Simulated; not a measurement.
# F12Sc2VRb4, RPBE: a self-consistent calculation at fixed positions

Program: an electronic-structure code (development build), plane waves with its own PAW datasets. The cell is a crystal's, with a point defect. It was generated, and needn't be a real material.

## Input

Lengths are in Å, energies in eV and positions fractional. Keys for the starting density, mixing and convergence are left out.

```yaml
crystal:
  lattice:
    - [-4.611283, 8.683194, 4.205362]
    - [4.275583, -0.106476, 4.082614]
    - [4.233355, 4.184757, -0.064248]
  atoms:
    - { symbol: F, position: [0.410497, 0.641436, 0.210048] }
    - { symbol: F, position: [0.864343, 0.112747, 0.241019] }
    - { symbol: F, position: [0.10814, 0.874725, 0.255582] }
    - { symbol: F, position: [0.607487, 0.391553, 0.236377] }
    - { symbol: F, position: [0.11043, 0.919354, 0.797642] }
    - { symbol: F, position: [0.619723, 0.386928, 0.74914] }
    - { symbol: F, position: [0.388999, 0.626388, 0.775449] }
    - { symbol: F, position: [0.890368, 0.111301, 0.769586] }
    - { symbol: F, position: [0.117929, 0.321778, 0.778557] }
    - { symbol: F, position: [0.610319, 0.899844, 0.720656] }
    - { symbol: F, position: [0.376088, 0.136586, 0.247004] }
    - { symbol: F, position: [0.877604, 0.67678, 0.212118] }
    - { symbol: Sc, position: [0.239247, 0.739531, 0.534846] }
    - { symbol: Sc, position: [0.764392, 0.251067, 0.51907] }
    - { symbol: V, position: [0.006532, 0.026308, 0.99331] }
    - { symbol: Rb, position: [0.142853, 0.368141, 0.271265] }
    - { symbol: Rb, position: [0.612683, 0.899352, 0.222773] }
    - { symbol: Rb, position: [0.370635, 0.11057, 0.782559] }
    - { symbol: Rb, position: [0.870601, 0.60986, 0.77562] }
kpoints:
  mp_grid: { grid: [2, 4, 4], shift: [0.5, 0.5, 0.0] }
magnetization:
  spin_polarized: false
scf:
  occupations: { method: fermi_dirac }
  lower_state_search: "off"
hamiltonian:
  pseudopotentials: { kind: paw }
  xc: rpbe
basis:
  ecutwfc: 420
```

## Result

- Free energy: -30036.1805 eV per cell, -1580.8516 eV per atom (its zero depends on the PAW datasets)
- Energy extrapolated to zero smearing: -30035.9893 eV per cell
- Valence electrons: 155
- k-points at the start of the run: 16
- Spin: not polarised

Electrons near each atom are the smooth valence density's integral over a sphere (radii in Å: F 0.96, Sc 1.40, V 1.40, Rb 1.40). The spheres may overlap, only waves up to 11 Å⁻¹ are summed, and the values aren't ionic charges.

| Atom | Electrons |
|---|---|
| F 1 | 6.63 |
| F 2 | 6.72 |
| F 3 | 6.73 |
| F 4 | 6.63 |
| F 5 | 6.80 |
| F 6 | 6.64 |
| F 7 | 6.63 |
| F 8 | 6.76 |
| F 9 | 6.85 |
| F 10 | 6.64 |
| F 11 | 6.64 |
| F 12 | 6.74 |
| Sc 13 | 9.32 |
| Sc 14 | 9.39 |
| V 15 | 13.83 |
| Rb 16 | 7.49 |
| Rb 17 | 7.50 |
| Rb 18 | 7.49 |
| Rb 19 | 7.49 |

Long-wave Fourier components of the smooth valence density, as its integral over the cell times exp(-iG·r), in electrons:

| h k l | d, Å | Re | Im |
|---|---|---|---|
| 1 0 0 | 10.076 | 10.9 | -0.08 |
| 1 0 1 | 5.108 | 11.1 | 1.20 |
| 0 1 1 | 5.089 | 13.9 | 1.55 |
| 2 0 0 | 5.038 | 3.72 | -0.61 |
| 0 1 0 | 5.016 | 16.0 | -3.08 |
| 1 -1 0 | 4.942 | 2.87 | 2.02 |
| 0 0 1 | 4.884 | 4.39 | 2.70 |
| 1 1 1 | 4.785 | 4.72 | -0.15 |
| 1 -1 -1 | 4.333 | 28.9 | 1.67 |
| 2 0 1 | 4.286 | 27.9 | 2.06 |
| 1 1 0 | 4.144 | 27.6 | -4.14 |
| 2 -1 0 | 4.021 | 13.5 | -4.22 |
| 1 0 -1 | 3.916 | 8.34 | -3.77 |
| 2 1 1 | 3.823 | 12.6 | -3.04 |

This state isn't known to be the ground state.
